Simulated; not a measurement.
# Mg2K2Te2, a composed functional: a self-consistent calculation at fixed positions

Program: an electronic-structure code (development build), plane waves with its own PAW datasets. The cell is a known structure type with other elements put in, at an estimated volume. It was generated, and needn't be a real material.

## Input

Lengths are in Å, energies in eV and positions fractional. Keys for the starting density, mixing and convergence are left out.

```yaml
crystal:
  lattice:
    - [4.962803, 0.0, 0.0]
    - [0.0, 4.962803, 0.0]
    - [0.0, 0.0, 8.459041]
  atoms:
    - { symbol: Mg, position: [0.0, 0.0, 0.0] }
    - { symbol: Mg, position: [0.5, 0.5, 0.0] }
    - { symbol: K, position: [0.5, 0.0, 0.6456] }
    - { symbol: K, position: [0.0, 0.5, 0.3544] }
    - { symbol: Te, position: [0.5, 0.0, 0.2001] }
    - { symbol: Te, position: [0.0, 0.5, 0.7999] }
kpoints:
  mp_grid: { grid: [4, 4, 2], shift: [0.5, 0.5, 0.0] }
magnetization:
  spin_polarized: false
scf:
  occupations: { method: methfessel_paxton, width: 0.0174 }
  lower_state_search: "off"
hamiltonian:
  pseudopotentials: { kind: paw }
  xc:
    exchange: { pbe: { weight: 1.0, kappa: 0.579, mu: 0.2104 } }
    correlation: lyp
basis:
  ecutwfc: 420
```

## Result

- Free energy: -20838.0338 eV per cell, -3473.0056 eV per atom (its zero depends on the PAW datasets)
- Energy extrapolated to zero smearing: -20838.0333 eV per cell
- Valence electrons: 70
- k-points at the start of the run: 6
- Spin: not polarised

Electrons near each atom are the smooth valence density's integral over a sphere (radii in Å: Mg 1.40, K 1.40, Te 1.40). The spheres may overlap, only waves up to 11 Å⁻¹ are summed, and the values aren't ionic charges.

| Atom | Electrons |
|---|---|
| Mg 1 | 8.88 |
| Mg 2 | 8.88 |
| K 3 | 7.82 |
| K 4 | 7.82 |
| Te 5 | 14.14 |
| Te 6 | 14.14 |

Long-wave Fourier components of the smooth valence density, as its integral over the cell times exp(-iG·r), in electrons:

| h k l | d, Å | Re | Im |
|---|---|---|---|
| 0 0 1 | 8.459 | 18.0 | 0.00 |
| 0 1 1 | 4.280 | 0.00 | -12.9 |
| 0 1 -1 | 4.280 | 0.00 | 12.9 |
| 1 0 1 | 4.280 | 0.00 | 12.9 |
| 1 0 -1 | 4.280 | 0.00 | -12.9 |
| 0 0 2 | 4.229 | -6.65 | 0.00 |
| 1 1 0 | 3.509 | -17.5 | 0.00 |
| 1 -1 0 | 3.509 | -17.5 | 0.00 |
| 1 1 1 | 3.241 | 15.0 | 0.00 |
| 1 1 -1 | 3.241 | 15.0 | 0.00 |
| 1 -1 1 | 3.241 | 15.0 | 0.00 |
| 1 -1 -1 | 3.241 | 15.0 | 0.00 |
| 0 1 2 | 3.219 | 0.00 | -22.1 |
| 0 1 -2 | 3.219 | 0.00 | 22.1 |

This state isn't known to be the ground state.
